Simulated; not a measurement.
# TlSc3B, r2SCAN: a self-consistent calculation at fixed positions

Program: an electronic-structure code (development build), plane waves with its own PAW datasets. The cell is strained, with displaced atoms. It was generated, and needn't be a real material.

## Input

Lengths are in Å, energies in eV and positions fractional. Keys for the starting density, mixing and convergence are left out.

```yaml
crystal:
  lattice:
    - [4.408298, 0.02589, 0.094517]
    - [0.02589, 4.595478, 0.03995]
    - [0.094517, 0.03995, 4.568122]
  atoms:
    - { symbol: Tl, position: [0.00678, 0.001185, 0.98948] }
    - { symbol: Sc, position: [0.981198, 0.514684, 0.502855] }
    - { symbol: Sc, position: [0.510376, 0.003955, 0.50647] }
    - { symbol: Sc, position: [0.516965, 0.47732, 0.981628] }
    - { symbol: B, position: [0.522628, 0.501093, 0.500746] }
kpoints:
  mp_grid: { grid: [4, 4, 4], shift: [0.5, 0.5, 0.0] }
magnetization:
  spin_polarized: false
scf:
  occupations: { method: fermi_dirac }
  lower_state_search: "off"
hamiltonian:
  pseudopotentials: { kind: paw }
  xc: r2scan
basis:
  ecutwfc: 500
```

## Result

- Free energy: -18038.5182 eV per cell, -3607.7036 eV per atom (its zero depends on the PAW datasets)
- Energy extrapolated to zero smearing: -18038.4638 eV per cell
- Valence electrons: 49
- k-points at the start of the run: 32
- Spin: not polarised

Electrons near each atom are the smooth valence density's integral over a sphere (radii in Å: Tl 1.40, Sc 1.40, B 1.15). The spheres may overlap, only waves up to 11 Å⁻¹ are summed, and the values aren't ionic charges.

| Atom | Electrons |
|---|---|
| Tl 1 | 11.51 |
| Sc 2 | 9.82 |
| Sc 3 | 9.65 |
| Sc 4 | 9.68 |
| B 5 | 3.17 |

Long-wave Fourier components of the smooth valence density, as its integral over the cell times exp(-iG·r), in electrons:

| h k l | d, Å | Re | Im |
|---|---|---|---|
| 0 1 0 | 4.595 | -0.86 | -0.68 |
| 0 0 1 | 4.564 | -1.05 | 2.14 |
| 1 0 0 | 4.405 | -0.93 | 2.35 |
| 0 1 1 | 3.266 | 2.88 | -1.60 |
| 1 0 1 | 3.238 | 2.59 | -1.59 |
| 0 1 -1 | 3.211 | 2.57 | -1.29 |
| 1 1 0 | 3.197 | 2.55 | -0.02 |
| 1 -1 0 | 3.163 | 2.43 | -3.25 |
| 1 0 -1 | 3.105 | 2.56 | -0.65 |
| 1 1 1 | 2.672 | 21.7 | 0.49 |
| 1 -1 1 | 2.622 | 21.2 | 0.27 |
| 1 -1 -1 | 2.578 | 20.5 | -1.12 |
| 1 1 -1 | 2.568 | 20.9 | -0.95 |
| 0 2 0 | 2.297 | 19.8 | 0.16 |

This state isn't known to be the ground state.
